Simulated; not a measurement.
# Nb2S2Hg, r2SCAN: a self-consistent calculation at fixed positions

Program: an electronic-structure code (development build), plane waves with its own PAW datasets. The cell is a known structure type with other elements put in, at an estimated volume. It was generated, and needn't be a real material.

## Input

Lengths are in Å, energies in eV and positions fractional. Keys for the starting density, mixing and convergence are left out.

```yaml
crystal:
  lattice:
    - [3.461136, 0.0, 0.0]
    - [-1.730568, 2.997435, 0.0]
    - [0.0, 0.0, 9.049353]
  atoms:
    - { symbol: Nb, position: [0.3333, 0.6667, 0.141] }
    - { symbol: Nb, position: [0.6667, 0.3333, 0.859] }
    - { symbol: S, position: [0.3333, 0.6667, 0.667] }
    - { symbol: S, position: [0.6667, 0.3333, 0.333] }
    - { symbol: Hg, position: [0.0, 0.0, 0.0] }
kpoints:
  mp_grid: { grid: [6, 6, 2], shift: [0.0, 0.0, 0.5] }
magnetization:
  spin_polarized: false
scf:
  occupations: { method: fermi_dirac, width: 0.0461 }
  lower_state_search: "off"
hamiltonian:
  pseudopotentials: { kind: paw }
  xc: r2scan
basis:
  ecutwfc: 500
```

## Result

- Free energy: -24762.1345 eV per cell, -4952.4269 eV per atom (its zero depends on the PAW datasets)
- Energy extrapolated to zero smearing: -24762.1264 eV per cell
- Valence electrons: 58
- k-points at the start of the run: 21
- Spin: not polarised

Electrons near each atom are the smooth valence density's integral over a sphere (radii in Å: Nb 1.40, S 1.32, Hg 1.40). The spheres may overlap, only waves up to 11 Å⁻¹ are summed, and the values aren't ionic charges.

| Atom | Electrons |
|---|---|
| Nb 1 | 11.83 |
| Nb 2 | 11.83 |
| S 3 | 5.22 |
| S 4 | 5.22 |
| Hg 5 | 20.10 |

Long-wave Fourier components of the smooth valence density, as its integral over the cell times exp(-iG·r), in electrons:

| h k l | d, Å | Re | Im |
|---|---|---|---|
| 0 0 1 | 9.049 | 28.4 | 0.00 |
| 0 0 2 | 4.525 | 8.06 | 0.00 |
| 0 0 3 | 3.017 | 5.82 | 0.00 |
| 1 0 0 | 2.997 | 3.07 | 0.00 |
| 0 1 0 | 2.997 | 3.07 | 0.00 |
| 1 -1 0 | 2.997 | 3.06 | 0.00 |
| 0 1 1 | 2.845 | 13.9 | 0.00 |
| 0 1 -1 | 2.845 | 4.04 | 0.00 |
| 1 0 1 | 2.845 | 4.04 | 0.00 |
| 1 0 -1 | 2.845 | 13.9 | 0.00 |
| 1 -1 1 | 2.845 | 13.9 | 0.00 |
| 1 -1 -1 | 2.845 | 4.04 | 0.00 |
| 1 0 2 | 2.499 | 0.67 | 0.00 |
| 1 0 -2 | 2.499 | 24.0 | 0.00 |

This state isn't known to be the ground state.
